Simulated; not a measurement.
# Ho2Se2Te, a composed functional: a self-consistent calculation at fixed positions

Program: an electronic-structure code (development build), plane waves with its own PAW datasets. The cell is a known structure type with other elements put in, at an estimated volume. It was generated, and needn't be a real material.

## Input

Lengths are in Å, energies in eV and positions fractional. Keys for the starting density, mixing and convergence are left out.

```yaml
crystal:
  lattice:
    - [4.671057, 0.0, 0.0]
    - [-2.335529, 4.045257, 0.0]
    - [0.0, 0.0, 7.796307]
  atoms:
    - { symbol: Ho, position: [0.3333, 0.6667, 0.26589] }
    - { symbol: Ho, position: [0.6667, 0.3333, 0.73411] }
    - { symbol: Se, position: [0.3333, 0.6667, 0.63633] }
    - { symbol: Se, position: [0.6667, 0.3333, 0.36367] }
    - { symbol: Te, position: [0.0, 0.0, 0.0] }
kpoints:
  mp_grid: { grid: [5, 5, 3], shift: [0.0, 0.0, 0.5] }
magnetization:
  spin_polarized: false
scf:
  occupations: { method: fermi_dirac }
  lower_state_search: standard
hamiltonian:
  pseudopotentials: { kind: paw }
  xc: { exchange: r2scan, correlation: pbesol }
basis:
  ecutwfc: 500
```

## Result

- Free energy: -40660.2350 eV per cell, -8132.0470 eV per atom (its zero depends on the PAW datasets)
- Energy extrapolated to zero smearing: -40659.8841 eV per cell
- Valence electrons: 90
- k-points at the start of the run: 24
- Spin: not polarised

Electrons near each atom are the smooth valence density's integral over a sphere (radii in Å: Ho 1.40, Se 1.40, Te 1.40). The spheres may overlap, only waves up to 11 Å⁻¹ are summed, and the values aren't ionic charges.

| Atom | Electrons |
|---|---|
| Ho 1 | 18.77 |
| Ho 2 | 18.77 |
| Se 3 | 15.22 |
| Se 4 | 15.22 |
| Te 5 | 14.14 |

Long-wave Fourier components of the smooth valence density, as its integral over the cell times exp(-iG·r), in electrons:

| h k l | d, Å | Re | Im |
|---|---|---|---|
| 0 0 1 | 7.796 | -8.92 | 0.00 |
| 0 1 0 | 4.045 | -17.0 | 0.00 |
| 1 0 0 | 4.045 | -17.0 | 0.00 |
| 1 -1 0 | 4.045 | -17.1 | 0.00 |
| 0 0 2 | 3.898 | -22.8 | 0.00 |
| 0 1 1 | 3.591 | 30.2 | 0.00 |
| 0 1 -1 | 3.591 | 10.5 | 0.00 |
| 1 0 1 | 3.591 | 10.5 | 0.00 |
| 1 0 -1 | 3.591 | 30.2 | 0.00 |
| 1 -1 1 | 3.591 | 30.2 | 0.00 |
| 1 -1 -1 | 3.591 | 10.5 | 0.00 |
| 0 1 2 | 2.807 | 36.4 | 0.00 |
| 0 1 -2 | 2.807 | 9.52 | 0.00 |
| 1 0 2 | 2.807 | 9.52 | 0.00 |

This state isn't known to be the ground state.
